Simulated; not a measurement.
# Ca2In4Al4, r2SCAN: a self-consistent calculation at fixed positions

Program: an electronic-structure code (development build), plane waves with its own PAW datasets. The cell is a known structure type with other elements put in, then strained and with its atoms displaced. It was generated, and needn't be a real material.

## Input

Lengths are in Å, energies in eV and positions fractional. Keys for the starting density, mixing and convergence are left out.

```yaml
crystal:
  lattice:
    - [1.929801, 3.331045, 0.018863]
    - [-1.904806, 3.316614, 0.031955]
    - [-0.056667, 0.126988, 16.333794]
  atoms:
    - { symbol: Ca, position: [0.002387, 0.009384, 0.501294] }
    - { symbol: Ca, position: [0.991773, 0.997836, 0.013428] }
    - { symbol: In, position: [0.650018, 0.657174, 0.338744] }
    - { symbol: In, position: [0.374662, 0.302491, 0.825949] }
    - { symbol: In, position: [0.683925, 0.630528, 0.168419] }
    - { symbol: In, position: [0.33244, 0.341172, 0.668497] }
    - { symbol: Al, position: [0.347775, 0.304588, 0.399236] }
    - { symbol: Al, position: [0.669994, 0.669394, 0.89261] }
    - { symbol: Al, position: [0.32881, 0.31206, 0.101586] }
    - { symbol: Al, position: [0.621037, 0.712382, 0.610167] }
kpoints:
  mp_grid: { grid: [5, 5, 2], shift: [0.0, 0.0, 0.0] }
magnetization:
  spin_polarized: false
scf:
  occupations: { method: fermi_dirac }
  lower_state_search: "off"
hamiltonian:
  pseudopotentials: { kind: paw }
  xc: r2scan
basis:
  ecutwfc: 500
```

## Result

- Free energy: -28244.4006 eV per cell, -2824.4401 eV per atom (its zero depends on the PAW datasets)
- Energy extrapolated to zero smearing: -28244.3050 eV per cell
- Valence electrons: 84
- k-points at the start of the run: 26
- Spin: not polarised

Electrons near each atom are the smooth valence density's integral over a sphere (radii in Å: Ca 1.40, In 1.40, Al 1.40). The spheres may overlap, only waves up to 11 Å⁻¹ are summed, and the values aren't ionic charges.

| Atom | Electrons |
|---|---|
| Ca 1 | 8.74 |
| Ca 2 | 8.77 |
| In 3 | 11.84 |
| In 4 | 11.83 |
| In 5 | 11.79 |
| In 6 | 11.93 |
| Al 7 | 2.55 |
| Al 8 | 2.38 |
| Al 9 | 2.55 |
| Al 10 | 2.55 |

Long-wave Fourier components of the smooth valence density, as its integral over the cell times exp(-iG·r), in electrons:

| h k l | d, Å | Re | Im |
|---|---|---|---|
| 0 0 1 | 16.332 | -0.89 | -0.02 |
| 0 0 2 | 8.166 | -4.14 | -1.65 |
| 0 0 3 | 5.444 | -0.13 | -4.67 |
| 0 0 4 | 4.083 | -8.39 | -2.09 |
| 1 0 0 | 3.332 | -7.66 | 1.30 |
| 1 1 0 | 3.324 | -3.13 | -0.71 |
| 0 1 0 | 3.311 | -6.09 | -2.14 |
| 1 1 1 | 3.267 | -24.2 | -0.65 |
| 0 0 5 | 3.266 | 2.23 | -0.94 |
| 1 0 1 | 3.266 | 22.4 | -0.82 |
| 1 0 -1 | 3.264 | -21.5 | 3.73 |
| 0 1 1 | 3.253 | 22.4 | 1.51 |
| 1 1 -1 | 3.247 | 24.2 | 2.65 |
| 0 1 -1 | 3.236 | -21.5 | -2.45 |

This state isn't known to be the ground state.
